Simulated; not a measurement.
# CrF6Mg, PBE +U: a self-consistent calculation at fixed positions

Program: an electronic-structure code (development build), plane waves with its own PAW datasets. The cell is strained, with displaced atoms. It was generated, and needn't be a real material.

## Input

Lengths are in Å, energies in eV and positions fractional. Keys for the starting density, mixing and convergence are left out.

```yaml
crystal:
  lattice:
    - [5.054582, 0.001669, 0.003755]
    - [-2.525846, 4.375746, -0.002937]
    - [0.002268, -2.918769, 4.35311]
  atoms:
    - { symbol: Cr, position: [0.013721, 0.976133, 0.967965], spin: 3.0 }
    - { symbol: F, position: [0.264262, 0.901929, 0.741792] }
    - { symbol: F, position: [0.883676, 0.110247, 0.723554] }
    - { symbol: F, position: [0.631304, 0.518958, 0.761422] }
    - { symbol: F, position: [0.725259, 0.081981, 0.226621] }
    - { symbol: F, position: [0.121093, 0.86611, 0.186131] }
    - { symbol: F, position: [0.31717, 0.457438, 0.243432] }
    - { symbol: Mg, position: [0.478379, 0.010636, 0.498879] }
kpoints:
  mp_grid: { grid: [4, 5, 4], shift: [0.5, 0.0, 0.0] }
magnetization:
  spin_polarized: true
scf:
  occupations: { method: fermi_dirac }
  lower_state_search: "off"
hamiltonian:
  pseudopotentials: { kind: paw }
  xc: pbe
  hubbard:
    projectors: all-electron-ortho-atomic
    sites: [{ species: Cr, l: d, u_eff: 4.3 }]
basis:
  ecutwfc: 420
```

## Result

- Free energy: -10153.6439 eV per cell, -1269.2055 eV per atom (its zero depends on the PAW datasets)
- Energy extrapolated to zero smearing: -10153.6428 eV per cell
- Valence electrons: 66
- k-points at the start of the run: 40
- Spin: collinear
- Total spin moment of the cell: about 2.0 μB

Electrons near each atom are the smooth valence density's integral over a sphere (radii in Å: Cr 1.40, F 0.96, Mg 1.40). The spheres may overlap, only waves up to 11 Å⁻¹ are summed, and the values aren't ionic charges. The spin moments are the program's own, from other spheres that don't overlap.

| Atom | Electrons | Spin moment, μB |
|---|---|---|
| Cr 1 | 15.17 | 1.55 |
| F 2 | 6.82 | 0.02 |
| F 3 | 6.71 | -0.03 |
| F 4 | 6.76 | -0.01 |
| F 5 | 6.72 | -0.02 |
| F 6 | 6.81 | 0.01 |
| F 7 | 6.74 | -0.02 |
| Mg 8 | 10.21 | 0.00 |

Eigenvalues of the Hubbard occupation matrices (spin up; spin down):

- Cr 1 3d: 0.29 0.32 0.36 0.97 0.97; 0.13 0.13 0.18 0.26 0.29

Long-wave Fourier components of the smooth valence density, as its integral over the cell times exp(-iG·r), in electrons:

| h k l | d, Å | Re | Im |
|---|---|---|---|
| 0 0 1 | 4.352 | 5.35 | 2.57 |
| 1 0 0 | 4.153 | 3.59 | -3.15 |
| 0 1 -1 | 4.150 | 4.27 | 1.42 |
| 1 -1 0 | 4.147 | 4.05 | -3.12 |
| 1 -1 1 | 3.638 | 23.7 | 0.35 |
| 1 0 -1 | 3.635 | 23.2 | -2.10 |
| 0 1 0 | 3.635 | 24.5 | 1.19 |
| 1 0 1 | 2.618 | 10.4 | 0.33 |
| 0 1 -2 | 2.617 | 9.08 | 3.77 |
| 1 -1 -1 | 2.615 | 8.58 | -5.62 |
| 1 1 -1 | 2.528 | -1.87 | -3.04 |
| 2 -1 0 | 2.527 | 2.79 | 0.71 |
| 1 -2 1 | 2.526 | 2.75 | -0.58 |
| 1 -1 2 | 2.244 | -0.43 | -0.47 |

This state isn't known to be the ground state.
